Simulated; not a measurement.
# PdF, HSE06: a self-consistent calculation at fixed positions

Program: an electronic-structure code (development build), plane waves with its own PAW datasets. The cell is a known structure type with other elements put in, at an estimated volume. It was generated, and needn't be a real material.

## Input

Lengths are in Å, energies in eV and positions fractional. Keys for the starting density, mixing and convergence are left out.

```yaml
crystal:
  lattice:
    - [0.0, 2.166492, 2.166492]
    - [2.166492, 0.0, 2.166492]
    - [2.166492, 2.166492, 0.0]
  atoms:
    - { symbol: Pd, position: [0.0, 0.0, 0.0], spin: 1.0 }
    - { symbol: F, position: [0.25, 0.25, 0.25] }
kpoints:
  mp_grid: { grid: [7, 7, 7], shift: [0, 0, 0] }
magnetization:
  spin_polarized: true
scf:
  occupations: { method: fermi_dirac }
hamiltonian:
  pseudopotentials: { kind: paw }
  xc: hse06
basis:
  ecutwfc: 420
```

## Result

- Free energy: -7777.1555 eV per cell, -3888.5777 eV per atom (its zero depends on the PAW datasets)
- Energy extrapolated to zero smearing: -7777.1337 eV per cell
- Valence electrons: 25
- k-points at the start of the run: 20
- Spin: collinear
- Total spin moment of the cell: about 1.1 μB

Electrons near each atom are the smooth valence density's integral over a sphere (radii in Å: Pd 1.40, F 0.96). The spheres may overlap, only waves up to 11 Å⁻¹ are summed, and the values aren't ionic charges. The spin moments are the program's own, from other spheres that don't overlap.

| Atom | Electrons | Spin moment, μB |
|---|---|---|
| Pd 1 | 18.43 | 0.77 |
| F 2 | 7.12 | 0.22 |

Long-wave Fourier components of the smooth valence density, as its integral over the cell times exp(-iG·r), in electrons:

| h k l | d, Å | Re | Im |
|---|---|---|---|
| 0 0 1 | 2.502 | 9.95 | -4.78 |
| 0 1 0 | 2.502 | 9.95 | -4.78 |
| 1 0 0 | 2.502 | 9.95 | -4.78 |
| 1 1 1 | 2.502 | 9.95 | 4.78 |
| 0 1 1 | 2.167 | 4.06 | 0.00 |
| 1 0 1 | 2.167 | 4.06 | 0.00 |
| 1 1 0 | 2.167 | 4.06 | 0.00 |
| 0 1 -1 | 1.532 | 7.31 | 0.00 |
| 1 0 -1 | 1.532 | 7.31 | 0.00 |
| 1 1 2 | 1.532 | 7.31 | 0.00 |
| 1 2 1 | 1.532 | 7.31 | 0.00 |
| 1 -1 0 | 1.532 | 7.31 | 0.00 |
| 2 1 1 | 1.532 | 7.31 | 0.00 |
| 0 1 2 | 1.306 | 2.84 | 2.08 |

This state isn't known to be the ground state.
